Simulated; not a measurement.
# Mo2Cl2O7N, PBE: a self-consistent calculation at fixed positions

Program: an electronic-structure code (development build), plane waves with its own PAW datasets. The cell is a crystal's, with a point defect. It was generated, and needn't be a real material.

## Input

Lengths are in Å, energies in eV and positions fractional. Keys for the starting density, mixing and convergence are left out.

```yaml
crystal:
  lattice:
    - [5.048589, 0.089276, -0.118576]
    - [0.109039, 6.038895, -0.28588]
    - [-0.152135, -0.244431, 5.251526]
  atoms:
    - { symbol: Mo, position: [0.0054, 0.814864, 0.246221] }
    - { symbol: Mo, position: [0.995809, 0.189156, 0.747764] }
    - { symbol: Cl, position: [0.493778, 0.69926, 0.747347] }
    - { symbol: Cl, position: [0.502513, 0.298405, 0.250655] }
    - { symbol: O, position: [0.250349, 0.622783, 0.406533] }
    - { symbol: O, position: [0.73755, 0.626706, 0.106277] }
    - { symbol: "N", position: [0.740804, 0.378896, 0.605188] }
    - { symbol: O, position: [0.263015, 0.380511, 0.912114] }
    - { symbol: O, position: [0.783983, 0.900531, 0.555676] }
    - { symbol: O, position: [0.211856, 0.891642, 0.937262] }
    - { symbol: O, position: [0.226466, 0.104024, 0.45086] }
    - { symbol: O, position: [0.779539, 0.104951, 0.062121] }
kpoints:
  mp_grid: { grid: [4, 3, 4], shift: [0.0, 0.5, 0.0] }
magnetization:
  spin_polarized: false
scf:
  occupations: { method: fermi_dirac }
  lower_state_search: "off"
hamiltonian:
  pseudopotentials: { kind: paw }
  xc: pbe
basis:
  ecutwfc: 420
```

## Result

- Free energy: -16412.9436 eV per cell, -1367.7453 eV per atom (its zero depends on the PAW datasets)
- Energy extrapolated to zero smearing: -16412.8368 eV per cell
- Valence electrons: 89
- k-points at the start of the run: 26
- Spin: not polarised

Electrons near each atom are the smooth valence density's integral over a sphere (radii in Å: Mo 1.40, Cl 1.28, O 0.95, N 1.02). The spheres may overlap, only waves up to 11 Å⁻¹ are summed, and the values aren't ionic charges.

| Atom | Electrons |
|---|---|
| Mo 1 | 12.95 |
| Mo 2 | 12.95 |
| Cl 3 | 5.91 |
| Cl 4 | 5.92 |
| O 5 | 5.52 |
| O 6 | 5.52 |
| N 7 | 4.61 |
| O 8 | 5.50 |
| O 9 | 5.53 |
| O 10 | 5.51 |
| O 11 | 5.53 |
| O 12 | 5.49 |

Long-wave Fourier components of the smooth valence density, as its integral over the cell times exp(-iG·r), in electrons:

| h k l | d, Å | Re | Im |
|---|---|---|---|
| 0 1 0 | 6.017 | 7.87 | 0.76 |
| 0 0 1 | 5.229 | 0.61 | -0.56 |
| 1 0 0 | 5.041 | 14.1 | -1.25 |
| 0 1 -1 | 4.141 | -13.5 | -0.73 |
| 1 1 0 | 3.926 | 13.8 | 1.44 |
| 1 -1 0 | 3.805 | 13.3 | 0.68 |
| 0 1 1 | 3.778 | 10.9 | 0.04 |
| 1 0 -1 | 3.724 | -0.88 | 0.74 |
| 1 0 1 | 3.542 | 0.64 | 1.06 |
| 1 1 -1 | 3.301 | -19.6 | -0.27 |
| 1 -1 1 | 3.107 | -19.9 | -0.55 |
| 1 -1 -1 | 3.047 | 19.6 | -0.56 |
| 0 2 0 | 3.008 | -10.8 | -0.96 |
| 1 1 1 | 3.000 | 19.5 | 0.14 |

This state isn't known to be the ground state.
